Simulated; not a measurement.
# Sr2Te8, PBE: a self-consistent calculation at fixed positions

Program: an electronic-structure code (development build), plane waves with its own PAW datasets. The cell is a crystal's, with a point defect. It was generated, and needn't be a real material.

## Input

Lengths are in Å, energies in eV and positions fractional. Keys for the starting density, mixing and convergence are left out.

```yaml
crystal:
  lattice:
    - [6.828607, 0.004887, 0.030831]
    - [0.004887, 6.774768, -0.030287]
    - [0.032225, -0.031655, 7.195174]
  atoms:
    - { symbol: Sr, position: [0.989047, 0.018536, 0.22931] }
    - { symbol: Te, position: [0.999888, 0.00929, 0.738189] }
    - { symbol: Te, position: [0.143109, 0.326067, 0.990822] }
    - { symbol: Te, position: [0.653795, 0.141543, 0.006796] }
    - { symbol: Te, position: [0.858011, 0.665302, 0.999848] }
    - { symbol: Te, position: [0.335811, 0.844293, 0.998903] }
    - { symbol: Te, position: [0.853664, 0.337662, 0.507199] }
    - { symbol: Te, position: [0.342713, 0.142563, 0.503624] }
    - { symbol: Sr, position: [0.147271, 0.681607, 0.502689] }
    - { symbol: Te, position: [0.668653, 0.86147, 0.490272] }
kpoints:
  mp_grid: { grid: [3, 3, 3], shift: [0.0, 0.0, 0.0] }
magnetization:
  spin_polarized: false
scf:
  occupations: { method: fermi_dirac, width: 0.0643 }
  lower_state_search: "off"
hamiltonian:
  pseudopotentials: { kind: paw }
  xc: pbe
basis:
  ecutwfc: 420
```

## Result

- Free energy: -62929.4019 eV per cell, -6292.9402 eV per atom (its zero depends on the PAW datasets)
- Energy extrapolated to zero smearing: -62929.3810 eV per cell
- Valence electrons: 148
- k-points at the start of the run: 14
- Spin: not polarised

Electrons near each atom are the smooth valence density's integral over a sphere (radii in Å: Sr 1.40, Te 1.40). The spheres may overlap, only waves up to 11 Å⁻¹ are summed, and the values aren't ionic charges.

| Atom | Electrons |
|---|---|
| Sr 1 | 8.34 |
| Te 2 | 14.04 |
| Te 3 | 14.06 |
| Te 4 | 14.02 |
| Te 5 | 14.01 |
| Te 6 | 14.02 |
| Te 7 | 14.12 |
| Te 8 | 14.05 |
| Sr 9 | 8.06 |
| Te 10 | 14.08 |

Long-wave Fourier components of the smooth valence density, as its integral over the cell times exp(-iG·r), in electrons:

| h k l | d, Å | Re | Im |
|---|---|---|---|
| 0 0 1 | 7.195 | 6.05 | 6.42 |
| 1 0 0 | 6.828 | 23.5 | 5.44 |
| 0 1 0 | 6.775 | 32.5 | -6.38 |
| 1 0 1 | 4.975 | 5.54 | 1.30 |
| 0 1 -1 | 4.954 | -5.05 | 0.99 |
| 1 0 -1 | 4.931 | 1.25 | -12.4 |
| 0 1 1 | 4.910 | -2.61 | 9.30 |
| 1 1 0 | 4.813 | -13.7 | -5.68 |
| 1 -1 0 | 4.806 | -7.09 | 1.58 |
| 1 -1 1 | 4.020 | -3.52 | 5.68 |
| 1 1 1 | 4.000 | 2.83 | 9.74 |
| 1 1 -1 | 4.000 | -0.26 | -0.59 |
| 1 -1 -1 | 3.973 | -5.32 | -4.79 |
| 0 0 2 | 3.597 | 64.5 | -2.95 |

This state isn't known to be the ground state.
